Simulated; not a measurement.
# Zr6Te6, a composed functional: a self-consistent calculation at fixed positions

Program: an electronic-structure code (development build), plane waves with its own PAW datasets. The cell is a known structure type with other elements put in, at an estimated volume. It was generated, and needn't be a real material.

## Input

Lengths are in Å, energies in eV and positions fractional. Keys for the starting density, mixing and convergence are left out.

```yaml
crystal:
  lattice:
    - [3.852896, 0.0, 0.0]
    - [1.926448, -5.377876, 0.0]
    - [0.0, 0.0, -14.306048]
  atoms:
    - { symbol: Zr, position: [0.07187, 0.85626, 0.8904] }
    - { symbol: Zr, position: [0.92813, 0.14374, 0.3904] }
    - { symbol: Zr, position: [0.92813, 0.14374, 0.1096] }
    - { symbol: Zr, position: [0.07187, 0.85626, 0.6096] }
    - { symbol: Zr, position: [0.3912, 0.2176, 0.75] }
    - { symbol: Zr, position: [0.6088, 0.7824, 0.25] }
    - { symbol: Te, position: [0.67745, 0.6451, 0.75] }
    - { symbol: Te, position: [0.32255, 0.3549, 0.25] }
    - { symbol: Te, position: [0.64055, 0.7189, 0.45059] }
    - { symbol: Te, position: [0.35945, 0.2811, 0.95059] }
    - { symbol: Te, position: [0.35945, 0.2811, 0.54941] }
    - { symbol: Te, position: [0.64055, 0.7189, 0.04941] }
kpoints:
  mp_grid: { grid: [5, 4, 2], shift: [0.0, 0.5, 0.5] }
magnetization:
  spin_polarized: false
scf:
  occupations: { method: cold, width: 0.0213 }
  lower_state_search: "off"
hamiltonian:
  pseudopotentials: { kind: paw }
  xc: { exchange: rpbe, correlation: lyp }
basis:
  ecutwfc: 420
```

## Result

- Free energy: -67049.8027 eV per cell, -5587.4836 eV per atom (its zero depends on the PAW datasets)
- Energy extrapolated to zero smearing: -67049.8029 eV per cell
- Valence electrons: 168
- k-points at the start of the run: 10
- Spin: not polarised

Electrons near each atom are the smooth valence density's integral over a sphere (radii in Å: Zr 1.40, Te 1.40). The spheres may overlap, only waves up to 11 Å⁻¹ are summed, and the values aren't ionic charges.

| Atom | Electrons |
|---|---|
| Zr 1 | 9.98 |
| Zr 2 | 9.98 |
| Zr 3 | 9.98 |
| Zr 4 | 9.98 |
| Zr 5 | 10.03 |
| Zr 6 | 10.03 |
| Te 7 | 14.33 |
| Te 8 | 14.33 |
| Te 9 | 14.27 |
| Te 10 | 14.27 |
| Te 11 | 14.27 |
| Te 12 | 14.27 |

Long-wave Fourier components of the smooth valence density, as the integral over the cell of the density times exp(-iG·r), in electrons:

| h k l | d, Å | Re | Im |
|---|---|---|---|
| 0 0 2 | 7.153 | 5.14 | 0.00 |
| 0 1 0 | 5.378 | 0.61 | 0.00 |
| 0 1 1 | 5.034 | -5.05 | 0.00 |
| 0 1 -1 | 5.034 | 5.05 | 0.00 |
| 0 1 2 | 4.298 | 7.57 | 0.00 |
| 0 1 -2 | 4.298 | 7.57 | 0.00 |
| 1 0 0 | 3.627 | -22.3 | 0.00 |
| 1 1 0 | 3.627 | -22.3 | 0.00 |
| 0 0 4 | 3.576 | 23.6 | 0.00 |
| 0 1 3 | 3.568 | 17.6 | 0.00 |
| 0 1 -3 | 3.568 | -17.6 | 0.00 |
| 1 0 1 | 3.516 | 7.42 | 0.00 |
| 1 0 -1 | 3.516 | -7.42 | 0.00 |
| 1 1 1 | 3.516 | -7.40 | 0.00 |

This state isn't known to be the ground state.
